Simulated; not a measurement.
# O4Rb4B2, a composed functional: a self-consistent calculation at fixed positions

Program: an electronic-structure code (development build), plane waves with its own PAW datasets. The cell is a known structure type with other elements put in, then strained and with its atoms displaced. It was generated, and needn't be a real material.

## Input

Lengths are in Å, energies in eV and positions fractional. Keys for the starting density, mixing and convergence are left out.

```yaml
crystal:
  lattice:
    - [-0.016216, -0.118904, 6.039071]
    - [6.726074, 0.019981, -0.017771]
    - [3.390132, 6.404851, -3.152245]
  atoms:
    - { symbol: O, position: [0.896223, 0.305412, 0.767656] }
    - { symbol: O, position: [0.109631, 0.680118, 0.227388] }
    - { symbol: O, position: [0.608473, 0.095163, 0.214698] }
    - { symbol: O, position: [0.411889, 0.913873, 0.785767] }
    - { symbol: Rb, position: [0.111091, 0.181467, 0.269658] }
    - { symbol: Rb, position: [0.846937, 0.816748, 0.702711] }
    - { symbol: Rb, position: [0.366786, 0.499467, 0.704877] }
    - { symbol: Rb, position: [0.64212, 0.544318, 0.285869] }
    - { symbol: B, position: [0.259322, 0.002601, 0.012796] }
    - { symbol: B, position: [0.736056, 0.992295, 0.99154] }
kpoints:
  mp_grid: { grid: [4, 3, 3], shift: [0.5, 0.5, 0.5] }
magnetization:
  spin_polarized: false
scf:
  occupations: { method: fermi_dirac, width: 0.0208 }
  lower_state_search: "off"
hamiltonian:
  pseudopotentials: { kind: paw }
  xc:
    exchange: { pbe: { weight: 1.0, kappa: 1.186, mu: 0.206 } }
    correlation: pbe
basis:
  ecutwfc: 420
```

## Result

- Free energy: -15624.9299 eV per cell, -1562.4930 eV per atom (its zero depends on the PAW datasets)
- Energy extrapolated to zero smearing: -15624.9137 eV per cell
- Valence electrons: 66
- k-points at the start of the run: 18
- Spin: not polarised

Electrons near each atom are the smooth valence density's integral over a sphere (radii in Å: O 0.95, Rb 1.40, B 1.15). The spheres may overlap, only waves up to 11 Å⁻¹ are summed, and the values aren't ionic charges.

| Atom | Electrons |
|---|---|
| O 1 | 5.34 |
| O 2 | 5.34 |
| O 3 | 5.35 |
| O 4 | 5.36 |
| Rb 5 | 7.46 |
| Rb 6 | 7.45 |
| Rb 7 | 7.46 |
| Rb 8 | 7.46 |
| B 9 | 1.85 |
| B 10 | 1.85 |

Long-wave Fourier components of the smooth valence density, as its integral over the cell times exp(-iG·r), in electrons:

| h k l | d, Å | Re | Im |
|---|---|---|---|
| 0 0 1 | 6.332 | 2.26 | -0.45 |
| 0 1 1 | 5.954 | 2.49 | -1.09 |
| 0 1 0 | 5.926 | 1.96 | 1.52 |
| 1 0 -1 | 5.533 | -0.22 | 1.05 |
| 1 0 0 | 5.367 | -0.35 | 1.87 |
| 1 -1 -1 | 4.504 | 0.61 | -0.03 |
| 1 1 0 | 4.481 | 0.24 | -1.30 |
| 1 -1 -2 | 3.729 | 1.02 | -1.40 |
| 1 1 -1 | 3.702 | -2.18 | -0.07 |
| 1 1 1 | 3.615 | -0.06 | -0.92 |
| 1 -1 0 | 3.614 | -1.67 | 2.99 |
| 0 1 2 | 3.585 | 6.95 | 0.04 |
| 0 1 -1 | 3.566 | 9.55 | -1.20 |
| 1 0 -2 | 3.525 | -0.83 | -0.45 |

This state isn't known to be the ground state.
